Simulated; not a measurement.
# KTmS2, PBE: a self-consistent calculation at fixed positions

Program: an electronic-structure code (development build), plane waves with its own PAW datasets. The cell matches entry 2020015 of the Crystallography Open Database, at 0.993 times its volume per atom.

## Input

Lengths are in Å, energies in eV and positions fractional. Keys for the starting density, mixing and convergence are left out.

```yaml
crystal:
  lattice:
    - [1.983625, 3.435736, 0.0]
    - [-1.983625, 3.435736, 0.0]
    - [0.0, -2.29049, 7.264125]
  atoms:
    - { symbol: K, position: [0.0, 0.0, 0.0] }
    - { symbol: Tm, position: [0.5, 0.5, 0.5] }
    - { symbol: S, position: [0.23376, 0.23376, 0.70128] }
    - { symbol: S, position: [0.76624, 0.76624, 0.29872] }
kpoints:
  mp_grid: { grid: [5, 5, 3], shift: [0.0, 0.0, 0.5] }
magnetization:
  spin_polarized: false
scf:
  occupations: { method: fermi_dirac }
  lower_state_search: "off"
hamiltonian:
  pseudopotentials: { kind: paw }
  xc: pbe
basis:
  ecutwfc: 420
```

## Result

- Free energy: -16259.8906 eV per cell, -4064.9727 eV per atom (its zero depends on the PAW datasets)
- Energy extrapolated to zero smearing: -16259.6856 eV per cell
- Valence electrons: 44
- k-points at the start of the run: 24
- Spin: not polarised

Electrons near each atom are the smooth valence density's integral over a sphere (radii in Å: K 1.40, Tm 1.40, S 1.32). The spheres may overlap, only waves up to 11 Å⁻¹ are summed, and the values aren't ionic charges.

| Atom | Electrons |
|---|---|
| K 1 | 7.90 |
| Tm 2 | 20.85 |
| S 3 | 5.37 |
| S 4 | 5.37 |

Long-wave Fourier components of the smooth valence density, as its integral over the cell times exp(-iG·r), in electrons:

| h k l | d, Å | Re | Im |
|---|---|---|---|
| 0 0 1 | 7.264 | -16.5 | 0.00 |
| 0 0 2 | 3.632 | 17.3 | 0.00 |
| 1 0 0 | 3.394 | -10.5 | 0.00 |
| 0 1 0 | 3.394 | -10.5 | 0.00 |
| 1 1 -1 | 3.394 | -10.5 | 0.00 |
| 1 0 -1 | 3.277 | 15.9 | 0.00 |
| 0 1 -1 | 3.277 | 15.9 | 0.00 |
| 1 1 0 | 3.277 | 15.9 | 0.00 |
| 1 0 1 | 2.906 | 25.0 | 0.00 |
| 0 1 1 | 2.906 | 25.0 | 0.00 |
| 1 1 -2 | 2.906 | 25.0 | 0.00 |
| 1 0 -2 | 2.698 | -8.05 | 0.00 |
| 0 1 -2 | 2.698 | -8.05 | 0.00 |
| 1 1 1 | 2.698 | -8.05 | 0.00 |

This state isn't known to be the ground state.
